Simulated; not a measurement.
# O5Li5Bi, a composed functional: a self-consistent calculation at fixed positions

Program: an electronic-structure code (development build), plane waves with its own PAW datasets. The cell is strained, with displaced atoms. It was generated, and needn't be a real material.

## Input

Lengths are in Å, energies in eV and positions fractional. Keys for the starting density, mixing and convergence are left out.

```yaml
crystal:
  lattice:
    - [0.005139, 4.067795, -0.042871]
    - [4.725576, -2.027726, 0.020286]
    - [1.882434, 0.060339, -5.483917]
  atoms:
    - { symbol: O, position: [0.506348, 0.987389, 0.928423] }
    - { symbol: O, position: [0.796828, 0.673533, 0.27295] }
    - { symbol: Li, position: [0.271057, 0.552486, 0.343299] }
    - { symbol: Bi, position: [0.013084, 0.999147, 0.983053] }
    - { symbol: Li, position: [0.718618, 0.413039, 0.673789] }
    - { symbol: O, position: [0.17706, 0.337711, 0.635466] }
    - { symbol: Li, position: [0.994739, 0.940538, 0.44144] }
    - { symbol: Li, position: [0.661507, 0.289939, 0.178767] }
    - { symbol: O, position: [0.863128, 0.69202, 0.810398] }
    - { symbol: O, position: [0.109268, 0.258864, 0.147591] }
    - { symbol: Li, position: [0.29552, 0.598195, 0.83067] }
kpoints:
  mp_grid: { grid: [5, 4, 4], shift: [0.5, 0.0, 0.0] }
magnetization:
  spin_polarized: false
scf:
  occupations: { method: fermi_dirac, width: 0.0926 }
  lower_state_search: "off"
hamiltonian:
  pseudopotentials: { kind: paw }
  xc:
    exchange: { pbe: { weight: 1.0, kappa: 1.021, mu: 0.1234 } }
    correlation: { pbe: { weight: 1.0, beta: 0.0772 } }
basis:
  ecutwfc: 420
```

## Result

- Free energy: -16032.4271 eV per cell, -1457.4934 eV per atom (its zero depends on the PAW datasets)
- Energy extrapolated to zero smearing: -16032.4271 eV per cell
- Valence electrons: 60
- k-points at the start of the run: 42
- Spin: not polarised

Electrons near each atom are the smooth valence density's integral over a sphere (radii in Å: O 0.95, Li 1.40, Bi 1.40). The spheres may overlap, only waves up to 11 Å⁻¹ are summed, and the values aren't ionic charges.

| Atom | Electrons |
|---|---|
| O 1 | 5.76 |
| O 2 | 5.82 |
| Li 3 | 4.12 |
| Bi 4 | 14.15 |
| Li 5 | 3.97 |
| O 6 | 5.71 |
| Li 7 | 3.76 |
| Li 8 | 3.31 |
| O 9 | 5.74 |
| O 10 | 5.92 |
| Li 11 | 3.80 |

Long-wave Fourier components of the smooth valence density, as the integral over the cell of the density times exp(-iG·r), in electrons:

| h k l | d, Å | Re | Im |
|---|---|---|---|
| 0 0 1 | 5.482 | 15.3 | 2.46 |
| 0 1 0 | 4.472 | 3.85 | -0.14 |
| 0 1 1 | 4.197 | 13.3 | 0.97 |
| 1 -1 0 | 3.708 | 15.0 | 0.04 |
| 1 0 0 | 3.696 | 15.1 | 0.21 |
| 1 0 1 | 3.309 | 5.45 | -0.34 |
| 1 -1 -1 | 3.251 | 1.60 | 2.14 |
| 0 1 -1 | 3.018 | 14.0 | 0.14 |
| 1 -1 1 | 2.919 | 2.31 | -3.90 |
| 1 0 -1 | 2.868 | 1.16 | 2.46 |
| 0 1 2 | 2.773 | 0.91 | 2.19 |
| 0 0 2 | 2.741 | -1.97 | 2.02 |
| 1 1 1 | 2.459 | -0.50 | -4.12 |
| 1 -2 -1 | 2.442 | 3.10 | 3.24 |

This state isn't known to be the ground state.
